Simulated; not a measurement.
# ErCd3, r2SCAN: a self-consistent calculation at fixed positions

Program: an electronic-structure code (development build), plane waves with its own PAW datasets. The cell is a known structure type with other elements put in, at an estimated volume. It was generated, and needn't be a real material.

## Input

Lengths are in Å, energies in eV and positions fractional. Keys for the starting density, mixing and convergence are left out.

```yaml
crystal:
  lattice:
    - [4.388766, 0.0, 0.0]
    - [0.0, 4.388766, 0.0]
    - [0.0, 0.0, 4.388766]
  atoms:
    - { symbol: Er, position: [0.0, 0.0, 0.0] }
    - { symbol: Cd, position: [0.0, 0.5, 0.5] }
    - { symbol: Cd, position: [0.5, 0.0, 0.5] }
    - { symbol: Cd, position: [0.5, 0.5, 0.0] }
kpoints:
  mp_grid: { grid: [4, 4, 4], shift: [0.5, 0.5, 0.5] }
magnetization:
  spin_polarized: false
scf:
  occupations: { method: fermi_dirac }
  lower_state_search: "off"
hamiltonian:
  pseudopotentials: { kind: paw }
  xc: r2scan
basis:
  ecutwfc: 500
```

## Result

- Free energy: -36901.8853 eV per cell, -9225.4713 eV per atom (its zero depends on the PAW datasets)
- Energy extrapolated to zero smearing: -36901.6599 eV per cell
- Valence electrons: 82
- k-points at the start of the run: 4
- Spin: not polarised

Electrons near each atom are the smooth valence density's integral over a sphere (radii in Å: Er 1.40, Cd 1.40). The spheres may overlap, only waves up to 11 Å⁻¹ are summed, and the values aren't ionic charges.

| Atom | Electrons |
|---|---|
| Er 1 | 20.05 |
| Cd 2 | 18.88 |
| Cd 3 | 18.88 |
| Cd 4 | 18.88 |

Long-wave Fourier components of the smooth valence density, as the integral over the cell of the density times exp(-iG·r), in electrons:

| h k l | d, Å | Re | Im |
|---|---|---|---|
| 0 0 1 | 4.389 | 1.27 | 0.00 |
| 0 1 0 | 4.389 | 1.27 | 0.00 |
| 1 0 0 | 4.389 | 1.27 | 0.00 |
| 0 1 1 | 3.103 | 1.03 | 0.00 |
| 0 1 -1 | 3.103 | 1.03 | 0.00 |
| 1 0 1 | 3.103 | 1.03 | 0.00 |
| 1 0 -1 | 3.103 | 1.03 | 0.00 |
| 1 1 0 | 3.103 | 1.03 | 0.00 |
| 1 -1 0 | 3.103 | 1.03 | 0.00 |
| 1 1 1 | 2.534 | 48.2 | 0.00 |
| 1 1 -1 | 2.534 | 48.2 | 0.00 |
| 1 -1 1 | 2.534 | 48.2 | 0.00 |
| 1 -1 -1 | 2.534 | 48.2 | 0.00 |
| 0 0 2 | 2.194 | 42.1 | 0.00 |

A later search on this cell and these settings reached a state 23 meV per atom lower, so the state above isn't the ground state. Spin polarisation was switched off, and a magnetic state may lie much lower.
